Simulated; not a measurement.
# Sr4Te2, a composed functional: a self-consistent calculation at fixed positions

Program: an electronic-structure code (development build), plane waves with its own PAW datasets. The cell is a known structure type with other elements put in, then strained and with its atoms displaced. It was generated, and needn't be a real material.

## Input

Lengths are in Å, energies in eV and positions fractional. Keys for the starting density, mixing and convergence are left out.

```yaml
crystal:
  lattice:
    - [0.000618, 4.899818, -0.00376]
    - [4.897656, 0.000618, 0.001748]
    - [2.446096, 2.45676, -8.525938]
  atoms:
    - { symbol: Sr, position: [0.544429, 0.006636, 0.001061] }
    - { symbol: Sr, position: [0.996251, 0.549644, 0.998336] }
    - { symbol: Sr, position: [0.377638, 0.342558, 0.336709] }
    - { symbol: Sr, position: [0.718541, 0.63138, 0.661778] }
    - { symbol: Te, position: [0.114238, 0.158142, 0.709554] }
    - { symbol: Te, position: [0.883669, 0.813089, 0.278622] }
kpoints:
  mp_grid: { grid: [4, 4, 2], shift: [0.0, 0.5, 0.5] }
magnetization:
  spin_polarized: false
scf:
  occupations: { method: fermi_dirac }
  lower_state_search: "off"
hamiltonian:
  pseudopotentials: { kind: paw }
  xc: { exchange: pbe, correlation: lyp }
basis:
  ecutwfc: 420
```

## Result

- Free energy: -28129.8453 eV per cell, -4688.3076 eV per atom (its zero depends on the PAW datasets)
- Energy extrapolated to zero smearing: -28129.7544 eV per cell
- Valence electrons: 72
- k-points at the start of the run: 16
- Spin: not polarised

Electrons near each atom are the smooth valence density's integral over a sphere (radii in Å: Sr 1.40, Te 1.40). The spheres may overlap, only waves up to 11 Å⁻¹ are summed, and the values aren't ionic charges.

| Atom | Electrons |
|---|---|
| Sr 1 | 8.17 |
| Sr 2 | 8.18 |
| Sr 3 | 8.08 |
| Sr 4 | 8.09 |
| Te 5 | 14.26 |
| Te 6 | 14.25 |

Long-wave Fourier components of the smooth valence density, as its integral over the cell times exp(-iG·r), in electrons:

| h k l | d, Å | Re | Im |
|---|---|---|---|
| 0 0 1 | 8.525 | 2.16 | -0.25 |
| 1 0 1 | 4.711 | 5.79 | 4.78 |
| 0 1 0 | 4.708 | 3.45 | 2.24 |
| 1 0 0 | 4.707 | 12.8 | 4.20 |
| 0 1 1 | 4.706 | 14.5 | 3.80 |
| 0 0 2 | 4.263 | -14.6 | -1.64 |
| 1 0 2 | 3.714 | -10.2 | -3.15 |
| 0 1 -1 | 3.711 | -10.0 | 1.37 |
| 0 1 2 | 3.709 | -6.22 | -0.54 |
| 1 0 -1 | 3.708 | -7.04 | -1.31 |
| 1 1 1 | 3.464 | 21.4 | 3.80 |
| 1 -1 0 | 3.463 | 19.5 | -6.16 |
| 1 -1 1 | 3.211 | -23.8 | 1.39 |
| 1 1 2 | 3.210 | -19.5 | 3.64 |

This state isn't known to be the ground state.
